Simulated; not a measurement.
# Ni4Se4, PBE +U: a self-consistent calculation at fixed positions

Program: an electronic-structure code (development build), plane waves with its own PAW datasets. The cell is a known structure type with other elements put in, at an estimated volume. It was generated, and needn't be a real material.

## Input

Lengths are in Å, energies in eV and positions fractional. Keys for the starting density, mixing and convergence are left out.

```yaml
crystal:
  lattice:
    - [0.0, 6.335028, 0.0]
    - [3.657534, 0.0, 0.0]
    - [0.0, 0.0, 5.341688]
  atoms:
    - { symbol: Ni, position: [0.0, 0.0, 0.0], spin: 2.0 }
    - { symbol: Ni, position: [0.5, 0.5, 0.0], spin: 2.0 }
    - { symbol: Ni, position: [0.0, 0.0, 0.5], spin: 2.0 }
    - { symbol: Ni, position: [0.5, 0.5, 0.5], spin: 2.0 }
    - { symbol: Se, position: [0.333335, 0.999995, 0.25], spin: 0.0 }
    - { symbol: Se, position: [0.833335, 0.499995, 0.25], spin: 0.0 }
    - { symbol: Se, position: [0.166665, 0.499995, 0.75], spin: 0.0 }
    - { symbol: Se, position: [0.666665, 0.999995, 0.75], spin: 0.0 }
kpoints:
  mp_grid: { grid: [3, 5, 4], shift: [0.0, 0.5, 0.5] }
magnetization:
  spin_polarized: true
scf:
  occupations: { method: gaussian, width: 0.0663 }
hamiltonian:
  pseudopotentials: { kind: paw }
  xc: pbe
  hubbard:
    projectors: all-electron-ortho-atomic
    sites: [{ species: Ni, l: d, u_eff: 5.17 }]
    double_counting: amf
basis:
  ecutwfc: 420
```

## Result

- Free energy: -45240.2392 eV per cell, -5655.0299 eV per atom (its zero depends on the PAW datasets)
- Energy extrapolated to zero smearing: -45240.2392 eV per cell
- Valence electrons: 136
- k-points at the start of the run: 30 (the crystal's symmetry wasn't imposed)
- Spin: collinear
- Total spin moment of the cell: about 0.0 μB

Electrons near each atom are the smooth valence density's integral over a sphere (radii in Å: Ni 1.38, Se 1.40). The spheres may overlap, only waves up to 11 Å⁻¹ are summed, and the values aren't ionic charges. The spin moments are the program's own, from other spheres that don't overlap.

| Atom | Electrons | Spin moment, μB |
|---|---|---|
| Ni 1 | 17.55 | 0.10 |
| Ni 2 | 17.55 | -0.10 |
| Ni 3 | 17.55 | -0.10 |
| Ni 4 | 17.55 | 0.10 |
| Se 5 | 15.26 | 0.00 |
| Se 6 | 15.26 | 0.00 |
| Se 7 | 15.26 | 0.00 |
| Se 8 | 15.26 | 0.00 |

Long-wave Fourier components of the smooth valence density, as its integral over the cell times exp(-iG·r), in electrons:

| h k l | d, Å | Re | Im |
|---|---|---|---|
| 1 1 0 | 3.167 | 32.7 | 0.00 |
| 1 -1 0 | 3.167 | 32.7 | 0.00 |
| 2 0 0 | 3.167 | 32.8 | 0.00 |
| 1 1 1 | 2.724 | -35.4 | 0.00 |
| 1 1 -1 | 2.724 | 35.4 | 0.00 |
| 1 -1 1 | 2.724 | -35.4 | 0.00 |
| 1 -1 -1 | 2.724 | 35.4 | 0.00 |
| 2 0 1 | 2.724 | 35.4 | 0.00 |
| 2 0 -1 | 2.724 | -35.4 | 0.00 |
| 0 0 2 | 2.671 | 10.7 | 0.00 |
| 1 1 2 | 2.042 | 58.2 | 0.00 |
| 1 1 -2 | 2.042 | 58.2 | 0.00 |
| 1 -1 2 | 2.042 | 58.2 | 0.00 |
| 1 -1 -2 | 2.042 | 58.2 | 0.00 |

This state isn't known to be the ground state.
